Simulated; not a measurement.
# Sc2Fe4, a composed functional: a self-consistent calculation at fixed positions

Program: an electronic-structure code (development build), plane waves with its own PAW datasets. The cell is strained, with displaced atoms. It was generated, and needn't be a real material.

## Input

Lengths are in Å, energies in eV and positions fractional. Keys for the starting density, mixing and convergence are left out.

```yaml
crystal:
  lattice:
    - [-0.01499, 3.424665, 3.41286]
    - [3.416411, -0.00811, 3.40598]
    - [3.413117, 3.414491, -0.004815]
  atoms:
    - { symbol: Sc, position: [0.991325, 0.024768, 0.970513] }
    - { symbol: Sc, position: [0.237965, 0.254307, 0.291888] }
    - { symbol: Fe, position: [0.612421, 0.639951, 0.634423] }
    - { symbol: Fe, position: [0.142656, 0.626171, 0.628759] }
    - { symbol: Fe, position: [0.634371, 0.65015, 0.121537] }
    - { symbol: Fe, position: [0.554724, 0.195841, 0.646721] }
kpoints:
  mp_grid: { grid: [5, 5, 5], shift: [0.0, 0.0, 0.5] }
magnetization:
  spin_polarized: false
scf:
  occupations: { method: gaussian, width: 0.0176 }
  lower_state_search: "off"
hamiltonian:
  pseudopotentials: { kind: paw }
  xc: { exchange: { rpw86: 0.72, rpbe: 0.28 }, correlation: pbe }
basis:
  ecutwfc: 420
```

## Result

- Free energy: -22302.7574 eV per cell, -3717.1262 eV per atom (its zero depends on the PAW datasets)
- Energy extrapolated to zero smearing: -22302.7567 eV per cell
- Valence electrons: 86
- k-points at the start of the run: 63
- Spin: not polarised

Electrons near each atom are the smooth valence density's integral over a sphere (radii in Å: Sc 1.40, Fe 1.40). The spheres may overlap, only waves up to 11 Å⁻¹ are summed, and the values aren't ionic charges.

| Atom | Electrons |
|---|---|
| Sc 1 | 9.85 |
| Sc 2 | 9.86 |
| Fe 3 | 16.20 |
| Fe 4 | 16.39 |
| Fe 5 | 16.10 |
| Fe 6 | 16.40 |

Long-wave Fourier components of the smooth valence density, as the integral over the cell of the density times exp(-iG·r), in electrons:

| h k l | d, Å | Re | Im |
|---|---|---|---|
| 1 0 0 | 3.961 | -14.4 | 5.10 |
| 0 1 0 | 3.950 | -13.3 | 8.65 |
| 0 0 1 | 3.945 | -10.5 | 14.5 |
| 1 1 1 | 3.937 | -12.4 | -6.16 |
| 1 0 1 | 3.424 | 5.99 | 3.46 |
| 0 1 1 | 3.422 | 6.48 | 0.26 |
| 1 1 0 | 3.412 | -1.37 | -0.86 |
| 1 -1 0 | 2.427 | 13.6 | -2.39 |
| 1 0 -1 | 2.420 | 8.29 | 9.51 |
| 2 1 1 | 2.417 | 9.68 | 2.90 |
| 0 1 -1 | 2.416 | 10.4 | 4.13 |
| 1 1 2 | 2.414 | 9.16 | -2.31 |
| 1 2 1 | 2.412 | 11.1 | 0.67 |
| 1 -1 -1 | 2.068 | 8.38 | 17.3 |

This state isn't known to be the ground state. Spin polarisation was switched off, and a magnetic state may lie much lower.
